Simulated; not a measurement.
# V4GaSe8, PBE: a self-consistent calculation at fixed positions

Program: an electronic-structure code (development build), plane waves with its own PAW datasets. The cell is a slab in vacuum. It was generated, and needn't be a real material.

## Input

Lengths are in Å, energies in eV and positions fractional. Keys for the starting density, mixing and convergence are left out.

```yaml
crystal:
  lattice:
    - [7.168176, 0.0, 0.0]
    - [3.597222, 6.173702, 0.0]
    - [0.0, 0.0, 18.378721]
  atoms:
    - { symbol: V, position: [0.892649, 0.943254, 0.279544] }
    - { symbol: V, position: [0.864835, 0.470056, 0.270379] }
    - { symbol: V, position: [0.449944, 0.898479, 0.280113] }
    - { symbol: V, position: [0.770252, 0.734009, 0.13781] }
    - { symbol: Ga, position: [0.069128, 0.087032, 0.085808] }
    - { symbol: Se, position: [0.569008, 0.569596, 0.18977] }
    - { symbol: Se, position: [0.597158, 0.070185, 0.211864] }
    - { symbol: Se, position: [0.078968, 0.578208, 0.217698] }
    - { symbol: Se, position: [0.446035, 0.407632, 0.037412] }
    - { symbol: Se, position: [0.920519, 0.893958, 0.042726] }
    - { symbol: Se, position: [0.920292, 0.42971, 0.036271] }
    - { symbol: Se, position: [0.472429, 0.87642, 0.052558] }
    - { symbol: Se, position: [0.107597, 0.064175, 0.223736] }
kpoints:
  mp_grid: { grid: [3, 3, 1], shift: [0.5, 0.5, 0.0] }
magnetization:
  spin_polarized: false
scf:
  occupations: { method: fermi_dirac }
  lower_state_search: "off"
hamiltonian:
  pseudopotentials: { kind: paw }
  xc: pbe
basis:
  ecutwfc: 420
```

## Result

- Free energy: -59182.0292 eV per cell, -4552.4638 eV per atom (its zero depends on the PAW datasets)
- Energy extrapolated to zero smearing: -59181.6607 eV per cell
- Valence electrons: 193
- k-points at the start of the run: 5
- Spin: not polarised

Electrons near each atom are the smooth valence density's integral over a sphere (radii in Å: V 1.40, Ga 1.40, Se 1.40). The spheres may overlap, only waves up to 11 Å⁻¹ are summed, and the values aren't ionic charges.

| Atom | Electrons |
|---|---|
| V 1 | 12.21 |
| V 2 | 12.15 |
| V 3 | 12.06 |
| V 4 | 12.33 |
| Ga 5 | 12.24 |
| Se 6 | 15.05 |
| Se 7 | 15.29 |
| Se 8 | 15.22 |
| Se 9 | 14.51 |
| Se 10 | 14.94 |
| Se 11 | 14.90 |
| Se 12 | 14.88 |
| Se 13 | 15.27 |

Long-wave Fourier components of the smooth valence density, as the integral over the cell of the density times exp(-iG·r), in electrons:

| h k l | d, Å | Re | Im |
|---|---|---|---|
| 0 0 1 | 18.379 | 89.4 | -132 |
| 0 0 2 | 9.189 | -31.4 | -70.2 |
| 1 1 0 | 6.205 | -13.0 | -16.4 |
| 1 0 0 | 6.194 | 14.0 | 23.7 |
| 0 1 0 | 6.174 | 14.3 | 20.1 |
| 0 0 3 | 6.126 | 8.24 | 13.2 |
| 1 1 1 | 5.879 | -14.7 | 6.22 |
| 1 1 -1 | 5.879 | 11.0 | -18.4 |
| 1 0 1 | 5.869 | 21.6 | -1.29 |
| 1 0 -1 | 5.869 | -13.6 | 19.2 |
| 0 1 1 | 5.852 | 16.8 | -8.13 |
| 0 1 -1 | 5.852 | -17.5 | 20.1 |
| 1 1 2 | 5.142 | 2.59 | 7.39 |
| 1 1 -2 | 5.142 | 16.9 | 0.55 |

This state isn't known to be the ground state.
